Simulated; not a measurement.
# Si3N6NaSr4, PBE: a self-consistent calculation at fixed positions

Program: an electronic-structure code (development build), plane waves with its own PAW datasets. The cell is disordered. It was generated, and needn't be a real material.

## Input

Lengths are in Å, energies in eV and positions fractional. Keys for the starting density, mixing and convergence are left out.

```yaml
crystal:
  lattice:
    - [5.74872, 0.367039, 0.215791]
    - [-0.196162, 6.299487, -0.522611]
    - [0.148633, 0.301051, 7.016174]
  atoms:
    - { symbol: Si, position: [0.273275, 0.475205, 0.417168] }
    - { symbol: Si, position: [0.140129, 0.72546, 0.20478] }
    - { symbol: Si, position: [0.783948, 0.508086, 0.677256] }
    - { symbol: "N", position: [0.701316, 0.950613, 0.658603] }
    - { symbol: "N", position: [0.088851, 0.085944, 0.15048] }
    - { symbol: "N", position: [0.41783, 0.685647, 0.613703] }
    - { symbol: "N", position: [0.957831, 0.753393, 0.540804] }
    - { symbol: "N", position: [0.123153, 0.902591, 0.848822] }
    - { symbol: "N", position: [0.83881, 0.062285, 0.329059] }
    - { symbol: Na, position: [0.659987, 0.21857, 0.91793] }
    - { symbol: Sr, position: [0.545253, 0.758273, 0.963889] }
    - { symbol: Sr, position: [0.762249, 0.467204, 0.295005] }
    - { symbol: Sr, position: [0.389024, 0.030624, 0.414846] }
    - { symbol: Sr, position: [0.156631, 0.392669, 0.891911] }
kpoints:
  mp_grid: { grid: [3, 3, 3], shift: [0.5, 0.0, 0.0] }
magnetization:
  spin_polarized: false
scf:
  occupations: { method: fermi_dirac }
  lower_state_search: "off"
hamiltonian:
  pseudopotentials: { kind: paw }
  xc: pbe
basis:
  ecutwfc: 420
```

## Result

- Free energy: -19858.5835 eV per cell, -1418.4703 eV per atom (its zero depends on the PAW datasets)
- Energy extrapolated to zero smearing: -19858.4161 eV per cell
- Valence electrons: 91
- k-points at the start of the run: 14
- Spin: not polarised

Electrons near each atom are the smooth valence density's integral over a sphere (radii in Å: Si 1.40, N 1.02, Na 1.40, Sr 1.40). The spheres may overlap, only waves up to 11 Å⁻¹ are summed, and the values aren't ionic charges.

| Atom | Electrons |
|---|---|
| Si 1 | 3.29 |
| Si 2 | 3.29 |
| Si 3 | 3.25 |
| N 4 | 4.35 |
| N 5 | 4.44 |
| N 6 | 4.49 |
| N 7 | 4.40 |
| N 8 | 4.24 |
| N 9 | 4.39 |
| Na 10 | 8.43 |
| Sr 11 | 8.21 |
| Sr 12 | 8.28 |
| Sr 13 | 8.15 |
| Sr 14 | 8.12 |

Long-wave Fourier components of the smooth valence density, as its integral over the cell times exp(-iG·r), in electrons:

| h k l | d, Å | Re | Im |
|---|---|---|---|
| 0 0 1 | 7.005 | 1.57 | 1.27 |
| 0 1 0 | 6.316 | 4.05 | 3.35 |
| 1 0 0 | 5.751 | -2.11 | 4.62 |
| 0 1 -1 | 4.793 | 3.05 | -6.18 |
| 0 1 1 | 4.595 | -7.61 | -8.65 |
| 1 0 1 | 4.588 | 1.05 | -5.79 |
| 1 1 0 | 4.321 | 2.48 | -4.05 |
| 1 0 -1 | 4.314 | -0.46 | 3.44 |
| 1 -1 0 | 4.186 | -6.17 | 1.91 |
| 1 -1 1 | 3.716 | -7.73 | 5.08 |
| 1 1 1 | 3.708 | -3.36 | -4.93 |
| 1 1 -1 | 3.649 | 12.3 | -1.07 |
| 0 0 2 | 3.502 | 3.89 | 15.2 |
| 1 -1 -1 | 3.482 | 8.00 | 7.70 |

This state isn't known to be the ground state.
